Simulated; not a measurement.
# Ge2Ta, PBE: a self-consistent calculation at fixed positions

Program: an electronic-structure code (development build), plane waves with its own PAW datasets. The cell is a known structure type with other elements put in, then strained and with its atoms displaced. It was generated, and needn't be a real material.

## Input

Lengths are in Å, energies in eV and positions fractional. Keys for the starting density, mixing and convergence are left out.

```yaml
crystal:
  lattice:
    - [3.653184, 0.01448, 0.021991]
    - [-1.814052, 3.164487, 0.023075]
    - [0.023666, 0.042336, 3.982514]
  atoms:
    - { symbol: Ge, position: [0.340669, 0.670292, 0.483168] }
    - { symbol: Ge, position: [0.653525, 0.328119, 0.561196] }
    - { symbol: Ta, position: [0.985191, 0.033485, 0.972784] }
kpoints:
  mp_grid: { grid: [6, 6, 5], shift: [0.0, 0.0, 0.0] }
magnetization:
  spin_polarized: false
scf:
  occupations: { method: fermi_dirac }
  lower_state_search: "off"
hamiltonian:
  pseudopotentials: { kind: paw }
  xc: pbe
basis:
  ecutwfc: 420
```

## Result

- Free energy: -18517.3873 eV per cell, -6172.4624 eV per atom (its zero depends on the PAW datasets)
- Energy extrapolated to zero smearing: -18517.3531 eV per cell
- Valence electrons: 41
- k-points at the start of the run: 92
- Spin: not polarised

Electrons near each atom are the smooth valence density's integral over a sphere (radii in Å: Ge 1.40, Ta 1.40). The spheres may overlap, only waves up to 11 Å⁻¹ are summed, and the values aren't ionic charges.

| Atom | Electrons |
|---|---|
| Ge 1 | 14.08 |
| Ge 2 | 14.19 |
| Ta 3 | 11.23 |

Long-wave Fourier components of the smooth valence density, as its integral over the cell times exp(-iG·r), in electrons:

| h k l | d, Å | Re | Im |
|---|---|---|---|
| 0 0 1 | 3.982 | -12.9 | 4.51 |
| 1 0 0 | 3.176 | -4.13 | 0.47 |
| 0 1 0 | 3.171 | -2.67 | -1.55 |
| 1 -1 0 | 3.155 | -2.71 | 1.99 |
| 1 0 1 | 2.509 | 10.7 | 0.68 |
| 0 1 1 | 2.507 | 16.7 | -1.73 |
| 1 -1 -1 | 2.473 | 9.02 | 1.27 |
| 1 -1 1 | 2.472 | 15.8 | 0.89 |
| 1 0 -1 | 2.458 | 17.4 | 1.56 |
| 0 1 -1 | 2.455 | 8.74 | -1.29 |
| 0 0 2 | 1.991 | 15.5 | -2.42 |
| 1 1 0 | 1.836 | 16.3 | -0.02 |
| 2 -1 0 | 1.827 | 16.0 | 1.52 |
| 1 -2 0 | 1.824 | 15.9 | 1.51 |

This state isn't known to be the ground state.
